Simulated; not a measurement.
# OK15, r2SCAN: a self-consistent calculation at fixed positions

Program: an electronic-structure code (development build), plane waves with its own PAW datasets. The system is an isolated atom, molecule or cluster in a periodic box.

## Input

Lengths are in Å, energies in eV and positions fractional. Keys for the starting density, mixing and convergence are left out.

```yaml
crystal:
  lattice:
    - [16.60466, 0.0, 0.0]
    - [0.0, 16.881855, 0.0]
    - [0.0, 0.0, 16.237078]
  atoms:
    - { symbol: O, position: [0.553836846, 0.549442993, 0.531843456] }
    - { symbol: K, position: [0.690483595, 0.588241923, 0.559832152] }
    - { symbol: K, position: [0.604697752, 0.411648744, 0.573646495] }
    - { symbol: K, position: [0.693032212, 0.468492055, 0.753797185] }
    - { symbol: K, position: [0.603565862, 0.533983388, 0.377516607] }
    - { symbol: K, position: [0.532001305, 0.707756801, 0.504935579] }
    - { symbol: K, position: [0.536293977, 0.584256944, 0.694966983] }
    - { symbol: K, position: [0.759247454, 0.418084543, 0.436793027] }
    - { symbol: K, position: [0.686614693, 0.715868369, 0.370477045] }
    - { symbol: K, position: [0.61979895, 0.763200536, 0.684610917] }
    - { symbol: K, position: [0.753245973, 0.542494629, 0.246202815] }
    - { symbol: K, position: [0.395780831, 0.561657991, 0.436500664] }
    - { symbol: K, position: [0.240752546, 0.550586841, 0.56491462] }
    - { symbol: K, position: [0.399741664, 0.431200464, 0.624914638] }
    - { symbol: K, position: [0.322648981, 0.7319527, 0.557183135] }
    - { symbol: K, position: [0.67854659, 0.236799464, 0.448700561] }
kpoints:
  mp_grid: { grid: [1, 1, 1], shift: [0.0, 0.0, 0.0] }
magnetization:
  spin_polarized: false
scf:
  occupations: { method: cold, width: 0.0301 }
  lower_state_search: "off"
hamiltonian:
  pseudopotentials: { kind: paw }
  xc: r2scan
total_charge: -1
basis:
  ecutwfc: 500
```

## Result

- Free energy: -23697.0927 eV per cell, -1481.0683 eV per atom (its zero depends on the PAW datasets)
- Energy extrapolated to zero smearing: -23697.0942 eV per cell
- Valence electrons: 142
- k-points at the start of the run: 1
- Spin: not polarised

Electrons near each atom are the smooth valence density's integral over a sphere (radii in Å: O 0.95, K 1.40). The spheres may overlap, only waves up to 11 Å⁻¹ are summed, and the values aren't ionic charges.

| Atom | Electrons |
|---|---|
| O 1 | 5.57 |
| K 2 | 7.94 |
| K 3 | 7.89 |
| K 4 | 7.81 |
| K 5 | 7.88 |
| K 6 | 7.87 |
| K 7 | 7.86 |
| K 8 | 7.84 |
| K 9 | 7.83 |
| K 10 | 7.82 |
| K 11 | 7.82 |
| K 12 | 7.83 |
| K 13 | 7.83 |
| K 14 | 7.82 |
| K 15 | 7.82 |
| K 16 | 7.81 |

Long-wave Fourier components of the smooth valence density, as its integral over the cell times exp(-iG·r), in electrons:

| h k l | d, Å | Re | Im |
|---|---|---|---|
| 0 1 0 | 16.882 | -89.8 | 32.6 |
| 1 0 0 | 16.605 | -73.4 | 45.1 |
| 0 0 1 | 16.237 | -95.9 | 15.6 |
| 1 1 0 | 11.838 | 46.5 | -48.2 |
| 1 -1 0 | 11.838 | 42.3 | -3.89 |
| 0 1 1 | 11.703 | 51.8 | -30.5 |
| 0 1 -1 | 11.703 | 62.9 | -11.2 |
| 1 0 1 | 11.609 | 62.5 | -36.8 |
| 1 0 -1 | 11.609 | 41.8 | -1.83 |
| 1 1 1 | 9.566 | -41.4 | 34.6 |
| 1 1 -1 | 9.566 | -37.3 | 11.1 |
| 1 -1 1 | 9.566 | -33.7 | 2.46 |
| 1 -1 -1 | 9.566 | -11.6 | -17.6 |
| 0 2 0 | 8.441 | 21.1 | -21.8 |

This state isn't known to be the ground state.
